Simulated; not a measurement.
# Br6La6B2C2, PBE: a self-consistent calculation at fixed positions

Program: an electronic-structure code (development build), plane waves with its own PAW datasets. The cell is a known structure type with other elements put in, then strained and with its atoms displaced. It was generated, and needn't be a real material.

## Input

Lengths are in Å, energies in eV and positions fractional. Keys for the starting density, mixing and convergence are left out.

```yaml
crystal:
  lattice:
    - [8.248753, -0.112893, -0.102471]
    - [-0.053425, 4.025662, 0.04074]
    - [-2.277116, 0.146019, 11.694059]
  atoms:
    - { symbol: Br, position: [0.632323, 0.750966, 0.588483] }
    - { symbol: Br, position: [0.352628, 0.259601, 0.399134] }
    - { symbol: La, position: [0.263701, 0.761326, 0.584353] }
    - { symbol: La, position: [0.734984, 0.292696, 0.382001] }
    - { symbol: Br, position: [0.109266, 0.23694, 0.117041] }
    - { symbol: Br, position: [0.913896, 0.737741, 0.877802] }
    - { symbol: La, position: [0.618688, 0.278348, 0.80249] }
    - { symbol: La, position: [0.410769, 0.745555, 0.187054] }
    - { symbol: Br, position: [0.018877, 0.23448, 0.63086] }
    - { symbol: Br, position: [0.976059, 0.763218, 0.370047] }
    - { symbol: La, position: [0.204773, 0.29184, 0.894091] }
    - { symbol: La, position: [0.817181, 0.746454, 0.121196] }
    - { symbol: B, position: [0.510117, 0.264533, 0.023615] }
    - { symbol: B, position: [0.477952, 0.7419, 0.962654] }
    - { symbol: C, position: [0.395194, 0.686572, 0.824002] }
    - { symbol: C, position: [0.591257, 0.256339, 0.186106] }
kpoints:
  mp_grid: { grid: [3, 5, 2], shift: [0.0, 0.0, 0.5] }
magnetization:
  spin_polarized: false
scf:
  occupations: { method: fermi_dirac }
  lower_state_search: "off"
hamiltonian:
  pseudopotentials: { kind: paw }
  xc: pbe
basis:
  ecutwfc: 420
```

## Result

- Free energy: -55030.2197 eV per cell, -3439.3887 eV per atom (its zero depends on the PAW datasets)
- Energy extrapolated to zero smearing: -55030.1045 eV per cell
- Valence electrons: 122
- k-points at the start of the run: 15
- Spin: not polarised

Electrons near each atom are the smooth valence density's integral over a sphere (radii in Å: Br 1.40, La 1.40, B 1.15, C 1.06). The spheres may overlap, only waves up to 11 Å⁻¹ are summed, and the values aren't ionic charges.

| Atom | Electrons |
|---|---|
| Br 1 | 6.13 |
| Br 2 | 6.14 |
| La 3 | 8.21 |
| La 4 | 8.35 |
| Br 5 | 6.20 |
| Br 6 | 6.18 |
| La 7 | 8.21 |
| La 8 | 8.31 |
| Br 9 | 6.16 |
| Br 10 | 6.25 |
| La 11 | 8.31 |
| La 12 | 8.21 |
| B 13 | 2.56 |
| B 14 | 2.75 |
| C 15 | 3.69 |
| C 16 | 3.66 |

Long-wave Fourier components of the smooth valence density, as its integral over the cell times exp(-iG·r), in electrons:

| h k l | d, Å | Re | Im |
|---|---|---|---|
| 0 0 1 | 11.663 | 4.95 | -2.34 |
| 1 0 0 | 8.076 | -7.36 | -0.48 |
| 1 0 -1 | 7.377 | -8.43 | -1.22 |
| 1 0 1 | 6.087 | 4.77 | -0.13 |
| 0 0 2 | 5.832 | -1.20 | 0.95 |
| 1 0 -2 | 5.262 | 8.64 | -5.74 |
| 1 0 2 | 4.329 | 3.02 | -4.74 |
| 2 0 -1 | 4.080 | -3.81 | 1.24 |
| 2 0 0 | 4.038 | -2.44 | 0.79 |
| 0 1 0 | 4.024 | -5.20 | 0.13 |
| 0 0 3 | 3.888 | -12.2 | 2.06 |
| 0 1 1 | 3.827 | -1.03 | -2.53 |
| 1 0 -3 | 3.819 | -4.17 | 2.62 |
| 0 1 -1 | 3.781 | -2.97 | 0.68 |

This state isn't known to be the ground state.
